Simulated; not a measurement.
# CoCr, PBE: a self-consistent calculation at fixed positions

Program: an electronic-structure code (development build), plane waves with its own PAW datasets. The cell is a known structure type with other elements put in, at an estimated volume. It was generated, and needn't be a real material.

## Input

Lengths are in Å, energies in eV and positions fractional. Keys for the starting density, mixing and convergence are left out.

```yaml
crystal:
  lattice:
    - [2.51888409, 0.0, 0.0]
    - [0.0, 2.51888409, 0.0]
    - [0.0, 0.0, 3.56224004]
  atoms:
    - { symbol: Co, position: [0.0, 0.0, 0.0], spin: 2.14, spin_axis: [-0.24445, -0.94175, -0.23097] }
    - { symbol: Cr, position: [0.5, 0.5, 0.5], spin: 2.14, spin_axis: [-0.71637, 0.68701, 0.12177] }
kpoints:
  mp_grid: { grid: [7, 7, 5], shift: [0.0, 0.0, 0.5] }
magnetization:
  noncollinear: true
  spin_orbit: false
scf:
  occupations: { method: fermi_dirac, width: 0.0301 }
hamiltonian:
  pseudopotentials: { kind: paw }
  xc: pbe
basis:
  ecutwfc: 420
```

## Result

The moments were held by a constraint that the input above leaves out: spin_locking {"lock_directions": true}.

- Free energy: -8503.8182 eV per cell, -4251.9091 eV per atom (its zero depends on the PAW datasets)
- Energy extrapolated to zero smearing: -8503.8162 eV per cell
- Valence electrons: 31
- k-points at the start of the run: 30
- Spin: spinor wavefunctions, with every site's spin moment under 0.01 μB

Electrons near each atom are the smooth valence density's integral over a sphere (radii in Å: Co 1.39, Cr 1.40). The spheres may overlap, only waves up to 11 Å⁻¹ are summed, and the values aren't ionic charges.

| Atom | Electrons |
|---|---|
| Co 1 | 17.15 |
| Cr 2 | 13.85 |

Long-wave Fourier components of the smooth valence density, as the integral over the cell of the density times exp(-iG·r), in electrons:

| h k l | d, Å | Re | Im |
|---|---|---|---|
| 0 0 1 | 3.562 | 3.23 | 0.00 |
| 0 1 0 | 2.519 | 3.18 | 0.00 |
| 1 0 0 | 2.519 | 3.18 | 0.00 |
| 0 1 1 | 2.057 | 16.5 | 0.00 |
| 0 1 -1 | 2.057 | 16.5 | 0.00 |
| 1 0 1 | 2.057 | 16.5 | 0.00 |
| 1 0 -1 | 2.057 | 16.5 | 0.00 |
| 1 1 0 | 1.781 | 14.2 | 0.00 |
| 1 -1 0 | 1.781 | 14.2 | 0.00 |
| 0 0 2 | 1.781 | 14.2 | 0.00 |
| 1 1 1 | 1.593 | 2.71 | 0.00 |
| 1 1 -1 | 1.593 | 2.71 | 0.00 |
| 1 -1 1 | 1.593 | 2.71 | 0.00 |
| 1 -1 -1 | 1.593 | 2.71 | 0.00 |
